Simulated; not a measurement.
# P2Ir2Ba, a composed functional: a self-consistent calculation at fixed positions

Program: an electronic-structure code (development build), plane waves with its own PAW datasets. The cell matches entry 1531850 of the Crystallography Open Database, at 0.992 times its volume per atom.

## Input

Lengths are in Å, energies in eV and positions fractional. Keys for the starting density, mixing and convergence are left out.

```yaml
crystal:
  lattice:
    - [0.0, 3.934748, 0.0]
    - [3.934748, 0.0, 0.0]
    - [1.967374, 1.967374, -6.268076]
  atoms:
    - { symbol: P, position: [0.3523, 0.3523, 0.2954] }
    - { symbol: P, position: [0.6477, 0.6477, 0.7046] }
    - { symbol: Ir, position: [0.75, 0.25, 0.5] }
    - { symbol: Ir, position: [0.25, 0.75, 0.5] }
    - { symbol: Ba, position: [0.0, 0.0, 0.0] }
kpoints:
  mp_grid: { grid: [3, 3, 2], shift: [0, 0, 0] }
magnetization:
  spin_polarized: false
scf:
  occupations: { method: fermi_dirac }
hamiltonian:
  pseudopotentials: { kind: paw }
  xc:
    exchange: pbe
    correlation: pbe
    exx: { coeff: 0.228, omega: 0.314 }
basis:
  ecutwfc: 420
```

## Result

The hybrid ran on the mesh above. Its free energy and density were then corrected to a 5×5×3 mesh, by adding the change that a PBE run showed between the two meshes.

- Free energy: -31344.5723 eV per cell, -6268.9145 eV per atom (its zero depends on the PAW datasets)
- Valence electrons: 54
- k-points at the start of the run: 8
- Spin: not polarised

Electrons near each atom are the smooth valence density's integral over a sphere (radii in Å: P 1.39, Ir 1.40, Ba 1.40). The spheres may overlap, only waves up to 11 Å⁻¹ are summed, and the values aren't ionic charges.

| Atom | Electrons |
|---|---|
| P 1 | 5.18 |
| P 2 | 5.18 |
| Ir 3 | 16.40 |
| Ir 4 | 16.40 |
| Ba 5 | 7.40 |

Long-wave Fourier components of the smooth valence density, as its integral over the cell times exp(-iG·r), in electrons:

| h k l | d, Å | Re | Im |
|---|---|---|---|
| 0 0 1 | 6.268 | -24.5 | 0.00 |
| 0 1 0 | 3.754 | 1.66 | 0.00 |
| 0 1 1 | 3.754 | 1.66 | 0.00 |
| 1 0 0 | 3.754 | 1.66 | 0.00 |
| 1 0 1 | 3.754 | 1.66 | 0.00 |
| 0 0 2 | 3.134 | 20.9 | 0.00 |
| 0 1 2 | 2.865 | 5.95 | 0.00 |
| 0 1 -1 | 2.865 | 5.95 | 0.00 |
| 1 0 2 | 2.865 | 5.95 | 0.00 |
| 1 0 -1 | 2.865 | 5.95 | 0.00 |
| 1 1 1 | 2.782 | -12.5 | 0.00 |
| 1 -1 0 | 2.782 | -12.6 | 0.00 |
| 1 1 0 | 2.543 | 18.3 | 0.00 |
| 1 1 2 | 2.543 | 18.3 | 0.00 |

This state isn't known to be the ground state.
